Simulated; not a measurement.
# Cu2Er2S8B2, PBE: a self-consistent calculation at fixed positions

Program: an electronic-structure code (development build), plane waves with its own PAW datasets. The cell is a known structure type with other elements put in, then strained and with its atoms displaced. It was generated, and needn't be a real material.

## Input

Lengths are in Å, energies in eV and positions fractional. Keys for the starting density, mixing and convergence are left out.

```yaml
crystal:
  lattice:
    - [0.035392, 5.855183, 0.072896]
    - [6.920249, -2.885123, -0.000977]
    - [1.37253, -0.077806, -6.869546]
  atoms:
    - { symbol: Cu, position: [0.457588, 0.908835, 0.261257] }
    - { symbol: Cu, position: [0.554845, 0.096823, 0.744638] }
    - { symbol: Er, position: [0.823376, 0.645482, 0.693642] }
    - { symbol: Er, position: [0.178195, 0.364558, 0.308197] }
    - { symbol: S, position: [0.340352, 0.678592, 0.555781] }
    - { symbol: S, position: [0.660982, 0.320165, 0.445633] }
    - { symbol: S, position: [0.962307, 0.928818, 0.328424] }
    - { symbol: S, position: [0.035894, 0.065356, 0.687785] }
    - { symbol: S, position: [0.604029, 0.7154, 0.069991] }
    - { symbol: S, position: [0.886601, 0.279976, 0.927483] }
    - { symbol: S, position: [0.378074, 0.27049, 0.933643] }
    - { symbol: S, position: [0.108116, 0.722539, 0.073214] }
    - { symbol: B, position: [0.898917, 0.80319, 0.150264] }
    - { symbol: B, position: [0.098547, 0.204035, 0.847406] }
kpoints:
  mp_grid: { grid: [4, 3, 3], shift: [0.0, 0.5, 0.5] }
magnetization:
  spin_polarized: false
scf:
  occupations: { method: fermi_dirac }
  lower_state_search: "off"
hamiltonian:
  pseudopotentials: { kind: paw }
  xc: pbe
basis:
  ecutwfc: 420
```

## Result

- Free energy: -44956.8663 eV per cell, -3211.2047 eV per atom (its zero depends on the PAW datasets)
- Energy extrapolated to zero smearing: -44956.1693 eV per cell
- Valence electrons: 136
- k-points at the start of the run: 19
- Spin: not polarised

Electrons near each atom are the smooth valence density's integral over a sphere (radii in Å: Cu 1.40, Er 1.40, S 1.32, B 1.15). The spheres may overlap, only waves up to 11 Å⁻¹ are summed, and the values aren't ionic charges.

| Atom | Electrons |
|---|---|
| Cu 1 | 18.17 |
| Cu 2 | 18.23 |
| Er 3 | 19.79 |
| Er 4 | 19.78 |
| S 5 | 5.20 |
| S 6 | 5.19 |
| S 7 | 5.65 |
| S 8 | 5.71 |
| S 9 | 5.55 |
| S 10 | 5.61 |
| S 11 | 5.62 |
| S 12 | 5.60 |
| B 13 | 3.97 |
| B 14 | 4.19 |

Long-wave Fourier components of the smooth valence density, as its integral over the cell times exp(-iG·r), in electrons:

| h k l | d, Å | Re | Im |
|---|---|---|---|
| 0 0 1 | 6.875 | -8.56 | 0.28 |
| 0 1 0 | 6.810 | 7.32 | 0.32 |
| 1 0 0 | 5.411 | -8.52 | 1.03 |
| 0 1 1 | 5.380 | 9.14 | 0.04 |
| 1 -1 0 | 5.345 | -9.77 | 1.06 |
| 1 -1 -1 | 4.435 | -33.8 | -1.13 |
| 0 1 -1 | 4.433 | 1.00 | -1.44 |
| 1 0 1 | 4.366 | -34.3 | 0.82 |
| 1 0 -1 | 4.147 | 31.7 | -0.88 |
| 1 -1 1 | 4.033 | 31.6 | 0.19 |
| 1 1 0 | 3.617 | -39.6 | 2.04 |
| 1 -2 0 | 3.559 | -39.5 | -2.22 |
| 0 0 2 | 3.437 | -46.1 | 1.70 |
| 0 2 0 | 3.405 | -8.92 | -0.25 |

This state isn't known to be the ground state.
